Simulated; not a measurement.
# CsH5, ωPBEh: a self-consistent calculation at fixed positions

Program: an electronic-structure code (development build), plane waves with its own PAW datasets. The system is an isolated atom, molecule or cluster in a periodic box.

## Input

Lengths are in Å, energies in eV and positions fractional. Keys for the starting density, mixing and convergence are left out.

```yaml
crystal:
  lattice:
    - [16.910887, 0.0, 0.0]
    - [0.0, 16.910887, 0.0]
    - [0.0, 0.0, 16.910887]
  atoms:
    - { symbol: Cs, position: [0.5, 0.5, 0.5] }
    - { symbol: H, position: [0.662656073, 0.5, 0.5] }
    - { symbol: H, position: [0.418671964, 0.640864291, 0.5] }
    - { symbol: H, position: [0.418671964, 0.359135709, 0.5] }
    - { symbol: H, position: [0.5, 0.5, 0.662656073] }
    - { symbol: H, position: [0.5, 0.5, 0.337343927] }
kpoints:
  mp_grid: { grid: [1, 1, 1], shift: [0, 0, 0] }
magnetization:
  spin_polarized: false
scf:
  occupations: { method: fermi_dirac }
hamiltonian:
  pseudopotentials: { kind: paw }
  xc: wpbeh
basis:
  ecutwfc: 420
```

## Result

- Free energy: -5737.4338 eV per cell, -956.2390 eV per atom (its zero depends on the PAW datasets)
- Valence electrons: 14
- k-points at the start of the run: 1
- Spin: not polarised

Electrons near each atom are the smooth valence density's integral over a sphere (radii in Å: Cs 1.40, H 0.66). The spheres may overlap, only waves up to 11 Å⁻¹ are summed, and the values aren't ionic charges.

| Atom | Electrons |
|---|---|
| Cs 1 | 6.63 |
| H 2 | 0.46 |
| H 3 | 0.46 |
| H 4 | 0.46 |
| H 5 | 0.45 |
| H 6 | 0.45 |

Long-wave Fourier components of the smooth valence density, as its integral over the cell times exp(-iG·r), in electrons:

| h k l | d, Å | Re | Im |
|---|---|---|---|
| 0 0 1 | 16.911 | -12.6 | 0.00 |
| 0 1 0 | 16.911 | -12.8 | 0.00 |
| 1 0 0 | 16.911 | -12.8 | -0.14 |
| 0 1 1 | 11.958 | 11.4 | 0.00 |
| 0 1 -1 | 11.958 | 11.4 | 0.00 |
| 1 0 1 | 11.958 | 11.4 | 0.14 |
| 1 0 -1 | 11.958 | 11.4 | 0.14 |
| 1 1 0 | 11.958 | 11.7 | -0.26 |
| 1 -1 0 | 11.958 | 11.7 | -0.26 |
| 1 1 1 | 9.764 | -10.4 | 0.25 |
| 1 1 -1 | 9.764 | -10.4 | 0.25 |
| 1 -1 1 | 9.764 | -10.4 | 0.25 |
| 1 -1 -1 | 9.764 | -10.4 | 0.25 |
| 0 0 2 | 8.455 | 9.51 | 0.00 |

This state isn't known to be the ground state.
